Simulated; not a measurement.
# Au4Zn4, a composed functional: a self-consistent calculation at fixed positions

Program: an electronic-structure code (development build), plane waves with its own PAW datasets. The cell is strained, with displaced atoms. It was generated, and needn't be a real material.

## Input

Lengths are in Å, energies in eV and positions fractional. Keys for the starting density, mixing and convergence are left out.

```yaml
crystal:
  lattice:
    - [6.524321, -0.070978, 0.075932]
    - [-0.070978, 6.278563, 0.060236]
    - [0.037966, 0.030118, 3.148933]
  atoms:
    - { symbol: Au, position: [0.004809, 0.009195, 0.023003] }
    - { symbol: Au, position: [0.00659, 0.506872, 0.005656] }
    - { symbol: Au, position: [0.49736, 0.987987, 0.996825] }
    - { symbol: Au, position: [0.489944, 0.508722, 0.017127] }
    - { symbol: Zn, position: [0.247705, 0.249709, 0.478116] }
    - { symbol: Zn, position: [0.258826, 0.753372, 0.508078] }
    - { symbol: Zn, position: [0.749133, 0.242692, 0.484638] }
    - { symbol: Zn, position: [0.748997, 0.764054, 0.478499] }
kpoints:
  mp_grid: { grid: [3, 3, 6], shift: [0.0, 0.0, 0.5] }
magnetization:
  spin_polarized: false
scf:
  occupations: { method: fermi_dirac }
  lower_state_search: "off"
hamiltonian:
  pseudopotentials: { kind: paw }
  xc: { exchange: b88, correlation: none }
basis:
  ecutwfc: 420
```

## Result

- Free energy: -65387.7826 eV per cell, -8173.4728 eV per atom (its zero depends on the PAW datasets)
- Energy extrapolated to zero smearing: -65387.7490 eV per cell
- Valence electrons: 124
- k-points at the start of the run: 27
- Spin: not polarised

Electrons near each atom are the smooth valence density's integral over a sphere (radii in Å: Au 1.40, Zn 1.40). The spheres may overlap, only waves up to 11 Å⁻¹ are summed, and the values aren't ionic charges.

| Atom | Electrons |
|---|---|
| Au 1 | 17.93 |
| Au 2 | 17.87 |
| Au 3 | 17.97 |
| Au 4 | 17.91 |
| Zn 5 | 11.35 |
| Zn 6 | 11.41 |
| Zn 7 | 11.26 |
| Zn 8 | 11.32 |

Long-wave Fourier components of the smooth valence density, as its integral over the cell times exp(-iG·r), in electrons:

| h k l | d, Å | Re | Im |
|---|---|---|---|
| 1 0 0 | 6.522 | -0.56 | -2.55 |
| 0 1 0 | 6.277 | 1.66 | 1.91 |
| 1 -1 0 | 4.574 | -0.12 | 4.92 |
| 1 1 0 | 4.472 | 0.05 | -0.91 |
| 2 0 0 | 3.261 | 14.9 | 0.72 |
| 0 0 1 | 3.148 | 14.3 | -6.04 |
| 0 2 0 | 3.138 | 14.0 | -0.90 |
| 2 -1 0 | 2.921 | 0.03 | -2.19 |
| 2 1 0 | 2.867 | -2.46 | 0.57 |
| 1 0 1 | 2.862 | 1.44 | -2.74 |
| 1 -2 0 | 2.853 | 1.02 | 1.22 |
| 0 1 1 | 2.836 | -2.60 | 1.36 |
| 1 0 -1 | 2.809 | -0.66 | -0.59 |
| 1 2 0 | 2.803 | 0.02 | -4.22 |

This state isn't known to be the ground state.
